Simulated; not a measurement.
# F4V2, B3LYP5: a self-consistent calculation at fixed positions

Program: an electronic-structure code (development build), plane waves with its own PAW datasets. The cell is a known structure type with other elements put in, at an estimated volume. It was generated, and needn't be a real material.

## Input

Lengths are in Å, energies in eV and positions fractional. Keys for the starting density, mixing and convergence are left out.

```yaml
crystal:
  lattice:
    - [4.559146, 0.0, 0.0]
    - [0.0, 4.559146, 0.0]
    - [0.0, 0.0, 3.012783]
  atoms:
    - { symbol: F, position: [0.3018, 0.3018, 0.0] }
    - { symbol: F, position: [0.1982, 0.8018, 0.5] }
    - { symbol: F, position: [0.6982, 0.6982, 0.0] }
    - { symbol: F, position: [0.8018, 0.1982, 0.5] }
    - { symbol: V, position: [0.0, 0.0, 0.0], spin: 2.0 }
    - { symbol: V, position: [0.5, 0.5, 0.5], spin: -2.0 }
kpoints:
  mp_grid: { grid: [4, 4, 6], shift: [0, 0, 0] }
magnetization:
  spin_polarized: true
scf:
  occupations: { method: fermi_dirac }
hamiltonian:
  pseudopotentials: { kind: paw }
  xc: b3lyp5
basis:
  ecutwfc: 420
```

## Result

- Free energy: -9076.0065 eV per cell, -1512.6678 eV per atom (its zero depends on the PAW datasets)
- Energy extrapolated to zero smearing: -9076.0065 eV per cell
- Valence electrons: 54
- k-points at the start of the run: 28
- Spin: collinear
- Total spin moment of the cell: about 0.0 μB

Electrons near each atom are the smooth valence density's integral over a sphere (radii in Å: F 0.96, V 1.40). The spheres may overlap, only waves up to 11 Å⁻¹ are summed, and the values aren't ionic charges. The spin moments are the program's own, from other spheres that don't overlap.

| Atom | Electrons | Spin moment, μB |
|---|---|---|
| F 1 | 6.87 | -0.01 |
| F 2 | 6.87 | 0.01 |
| F 3 | 6.87 | -0.01 |
| F 4 | 6.87 | 0.01 |
| V 5 | 13.02 | 2.14 |
| V 6 | 13.02 | -2.14 |

Long-wave Fourier components of the smooth valence density, as its integral over the cell times exp(-iG·r), in electrons:

| h k l | d, Å | Re | Im |
|---|---|---|---|
| 1 1 0 | 3.224 | 19.9 | 0.00 |
| 1 -1 0 | 3.224 | 19.9 | 0.00 |
| 0 1 1 | 2.514 | 8.50 | 0.00 |
| 0 1 -1 | 2.514 | 8.50 | 0.00 |
| 1 0 1 | 2.514 | 8.50 | 0.00 |
| 1 0 -1 | 2.514 | 8.50 | 0.00 |
| 0 2 0 | 2.280 | -0.96 | 0.00 |
| 2 0 0 | 2.280 | -0.96 | 0.00 |
| 1 1 1 | 2.201 | -15.9 | 0.00 |
| 1 1 -1 | 2.201 | -15.9 | 0.00 |
| 1 -1 1 | 2.201 | 15.9 | 0.00 |
| 1 -1 -1 | 2.201 | 15.9 | 0.00 |
| 1 2 0 | 2.039 | 9.45 | 0.00 |
| 1 -2 0 | 2.039 | -9.45 | 0.00 |

This state isn't known to be the ground state. A hybrid can settle in a wrong state on a partly filled d or f shell, so these values are doubtful.
